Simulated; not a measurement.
# Cu2Y2O4, PBE +U: a self-consistent calculation at fixed positions

Program: an electronic-structure code (development build), plane waves with its own PAW datasets. The cell is a known structure type with other elements put in, then strained and with its atoms displaced. It was generated, and needn't be a real material.

## Input

Lengths are in Å, energies in eV and positions fractional. Keys for the starting density, mixing and convergence are left out.

```yaml
crystal:
  lattice:
    - [1.703813, 2.96215, 0.000127]
    - [-1.705436, 2.963087, -0.000178]
    - [0.00108, -0.000105, 12.111427]
  atoms:
    - { symbol: Cu, position: [0.341493, 0.321041, 0.251382] }
    - { symbol: Cu, position: [0.67096, 0.657131, 0.743132] }
    - { symbol: "Y", position: [0.034057, 0.983403, 0.003046] }
    - { symbol: "Y", position: [0.022603, 0.988845, 0.50286] }
    - { symbol: O, position: [0.318002, 0.339721, 0.090259] }
    - { symbol: O, position: [0.662554, 0.67217, 0.586394] }
    - { symbol: O, position: [0.333516, 0.354399, 0.401272] }
    - { symbol: O, position: [0.660541, 0.672958, 0.914723] }
kpoints:
  mp_grid: { grid: [6, 6, 2], shift: [0.5, 0.5, 0.0] }
magnetization:
  spin_polarized: true
scf:
  occupations: { method: fermi_dirac }
hamiltonian:
  pseudopotentials: { kind: paw }
  xc: pbe
  hubbard:
    projectors: all-electron-ortho-atomic
    sites: [{ species: Cu, l: d, u_eff: 2.67 }]
basis:
  ecutwfc: 420
```

## Result

- Free energy: -23225.0832 eV per cell, -2903.1354 eV per atom (its zero depends on the PAW datasets)
- Energy extrapolated to zero smearing: -23225.0832 eV per cell
- Valence electrons: 84
- k-points at the start of the run: 36
- Spin: collinear, with every site's spin moment under 0.01 μB

Electrons near each atom are the smooth valence density's integral over a sphere (radii in Å: Cu 1.40, Y 1.40, O 0.95). The spheres may overlap, only waves up to 11 Å⁻¹ are summed, and the values aren't ionic charges.

| Atom | Electrons |
|---|---|
| Cu 1 | 18.73 |
| Cu 2 | 18.42 |
| Y 3 | 9.23 |
| Y 4 | 9.16 |
| O 5 | 5.74 |
| O 6 | 5.77 |
| O 7 | 5.73 |
| O 8 | 5.71 |

Long-wave Fourier components of the smooth valence density, as the integral over the cell of the density times exp(-iG·r), in electrons:

| h k l | d, Å | Re | Im |
|---|---|---|---|
| 0 0 1 | 12.111 | -0.73 | -0.61 |
| 0 0 2 | 6.056 | -7.99 | -1.62 |
| 0 0 3 | 4.037 | 3.45 | 0.36 |
| 0 0 4 | 3.028 | 28.3 | 0.59 |
| 1 1 0 | 2.963 | -12.7 | -1.22 |
| 0 1 0 | 2.956 | -13.2 | 0.53 |
| 1 0 0 | 2.954 | -13.4 | -1.60 |
| 1 1 -1 | 2.878 | -33.3 | -0.69 |
| 1 1 1 | 2.878 | 32.7 | 0.74 |
| 0 1 -1 | 2.872 | 33.3 | 0.46 |
| 0 1 1 | 2.871 | -32.1 | -1.51 |
| 1 0 1 | 2.870 | -32.1 | -0.28 |
| 1 0 -1 | 2.870 | 33.2 | -1.92 |
| 1 1 -2 | 2.661 | 21.1 | -1.84 |

This state isn't known to be the ground state.
